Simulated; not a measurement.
# Si4Ta4Rh4, revPBE +U: a self-consistent calculation at fixed positions

Program: an electronic-structure code (development build), plane waves with its own PAW datasets. The cell matches entry 1522285 of the Crystallography Open Database, at 1.038 times its volume per atom.

## Input

Lengths are in Å, energies in eV and positions fractional. Keys for the starting density, mixing and convergence are left out.

```yaml
crystal:
  lattice:
    - [6.446545, 0.0, 0.0]
    - [0.0, 3.794408, 0.0]
    - [0.0, 0.0, 7.390336]
  atoms:
    - { symbol: Si, position: [0.7788, 0.25, 0.6345] }
    - { symbol: Si, position: [0.7212, 0.75, 0.1345] }
    - { symbol: Si, position: [0.2788, 0.25, 0.8655] }
    - { symbol: Si, position: [0.2212, 0.75, 0.3655] }
    - { symbol: Ta, position: [0.0263, 0.25, 0.1728] }
    - { symbol: Ta, position: [0.4737, 0.75, 0.6728] }
    - { symbol: Ta, position: [0.5263, 0.25, 0.3272] }
    - { symbol: Ta, position: [0.9737, 0.75, 0.8272] }
    - { symbol: Rh, position: [0.1473, 0.25, 0.5659] }
    - { symbol: Rh, position: [0.3527, 0.75, 0.0659] }
    - { symbol: Rh, position: [0.6473, 0.25, 0.9341] }
    - { symbol: Rh, position: [0.8527, 0.75, 0.4341] }
kpoints:
  mp_grid: { grid: [3, 5, 3], shift: [0.5, 0.0, 0.5] }
magnetization:
  spin_polarized: false
scf:
  occupations: { method: fermi_dirac }
  lower_state_search: "off"
hamiltonian:
  pseudopotentials: { kind: paw }
  xc: revpbe
  hubbard:
    projectors: all-electron-ortho-atomic
    sites: [{ species: Rh, l: d, u: 1.43, j: 0.9 }]
basis:
  ecutwfc: 420
```

## Result

- Free energy: -67957.9468 eV per cell, -5663.1622 eV per atom (its zero depends on the PAW datasets)
- Energy extrapolated to zero smearing: -67957.8868 eV per cell
- Valence electrons: 136
- k-points at the start of the run: 12
- Spin: not polarised

Electrons near each atom are the smooth valence density's integral over a sphere (radii in Å: Si 1.40, Ta 1.40, Rh 1.40). The spheres may overlap, only waves up to 11 Å⁻¹ are summed, and the values aren't ionic charges.

| Atom | Electrons |
|---|---|
| Si 1 | 4.04 |
| Si 2 | 4.04 |
| Si 3 | 4.04 |
| Si 4 | 4.04 |
| Ta 5 | 11.09 |
| Ta 6 | 11.09 |
| Ta 7 | 11.09 |
| Ta 8 | 11.09 |
| Rh 9 | 16.66 |
| Rh 10 | 16.66 |
| Rh 11 | 16.66 |
| Rh 12 | 16.66 |

Eigenvalues of the Hubbard occupation matrices (for one spin):

- Rh 9 4d: 0.80 0.82 0.84 0.84 0.88
- Rh 10 4d: 0.80 0.82 0.84 0.84 0.88
- Rh 11 4d: 0.80 0.82 0.84 0.84 0.88
- Rh 12 4d: 0.80 0.82 0.84 0.84 0.88

Long-wave Fourier components of the smooth valence density, as its integral over the cell times exp(-iG·r), in electrons:

| h k l | d, Å | Re | Im |
|---|---|---|---|
| 1 0 1 | 4.858 | -14.3 | 0.00 |
| 1 0 -1 | 4.858 | -14.3 | 0.00 |
| 0 0 2 | 3.695 | 14.6 | 0.00 |
| 0 1 1 | 3.376 | -2.90 | 0.00 |
| 0 1 -1 | 3.376 | 2.90 | 0.00 |
| 2 0 0 | 3.223 | 9.20 | 0.00 |
| 1 0 2 | 3.206 | -25.4 | 0.00 |
| 1 0 -2 | 3.206 | 25.4 | 0.00 |
| 1 1 1 | 2.990 | 26.5 | 0.00 |
| 1 1 -1 | 2.990 | 26.5 | 0.00 |
| 1 -1 1 | 2.990 | -26.5 | 0.00 |
| 1 -1 -1 | 2.990 | -26.5 | 0.00 |
| 2 0 1 | 2.954 | 7.93 | 0.00 |
| 2 0 -1 | 2.954 | -7.93 | 0.00 |

This state isn't known to be the ground state.
